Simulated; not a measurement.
# CuAg2I4, PBE with spin-orbit coupling: a self-consistent calculation at fixed positions

Program: an electronic-structure code (development build), plane waves with its own PAW datasets. The cell is a known structure type with other elements put in, at an estimated volume. It was generated, and needn't be a real material.

## Input

Lengths are in Å, energies in eV and positions fractional. Keys for the starting density, mixing and convergence are left out.

```yaml
crystal:
  lattice:
    - [0.0, 6.156436, 0.0]
    - [6.156436, 0.0, 0.0]
    - [3.078218, 3.078218, -6.155949]
  atoms:
    - { symbol: Cu, position: [0.0, 0.0, 0.0] }
    - { symbol: Ag, position: [0.5, 0.5, 0.0] }
    - { symbol: I, position: [0.37, 0.39, 0.74] }
    - { symbol: I, position: [0.61, 0.11, 0.26] }
    - { symbol: I, position: [0.89, 0.87, 0.74] }
    - { symbol: I, position: [0.13, 0.63, 0.26] }
    - { symbol: Ag, position: [0.75, 0.25, 0.5] }
kpoints:
  mp_grid: { grid: [3, 3, 3], shift: [0.0, 0.0, 0.0] }
magnetization:
  noncollinear: true
  spin_orbit: true
scf:
  occupations: { method: gaussian, width: 0.0369 }
hamiltonian:
  pseudopotentials: { kind: paw_fr }
  xc: pbe
basis:
  ecutwfc: 420
```

## Result

- Free energy: -51876.2795 eV per cell, -7410.8971 eV per atom (its zero depends on the PAW datasets)
- Energy extrapolated to zero smearing: -51876.2761 eV per cell
- Valence electrons: 125
- k-points at the start of the run: 6
- Spin: spinor wavefunctions, with every site's spin moment under 0.01 μB

Electrons near each atom are the smooth valence density's integral over a sphere (radii in Å: Cu 1.40, Ag 1.40, I 1.40). The spheres may overlap, only waves up to 11 Å⁻¹ are summed, and the values aren't ionic charges.

| Atom | Electrons |
|---|---|
| Cu 1 | 18.27 |
| Ag 2 | 18.14 |
| I 3 | 15.09 |
| I 4 | 15.09 |
| I 5 | 15.09 |
| I 6 | 15.09 |
| Ag 7 | 18.15 |

Long-wave Fourier components of the smooth valence density, as its integral over the cell times exp(-iG·r), in electrons:

| h k l | d, Å | Re | Im |
|---|---|---|---|
| 0 0 1 | 6.156 | 13.9 | 0.00 |
| 0 1 0 | 5.506 | 0.74 | -14.0 |
| 0 1 1 | 5.506 | 0.74 | 14.0 |
| 1 0 0 | 5.506 | 0.74 | 14.0 |
| 1 0 1 | 5.506 | 0.74 | -14.0 |
| 1 1 1 | 4.353 | 16.2 | 0.00 |
| 1 -1 0 | 4.353 | 16.2 | 0.00 |
| 1 1 0 | 3.554 | 43.6 | 45.7 |
| 1 1 2 | 3.554 | 43.6 | -45.7 |
| 1 -1 1 | 3.554 | 43.6 | 45.7 |
| 1 -1 -1 | 3.554 | 43.6 | -45.7 |
| 0 1 2 | 3.415 | 1.58 | -15.4 |
| 0 1 -1 | 3.415 | 1.58 | 15.4 |
| 1 0 2 | 3.415 | 1.58 | 15.4 |

This state isn't known to be the ground state.
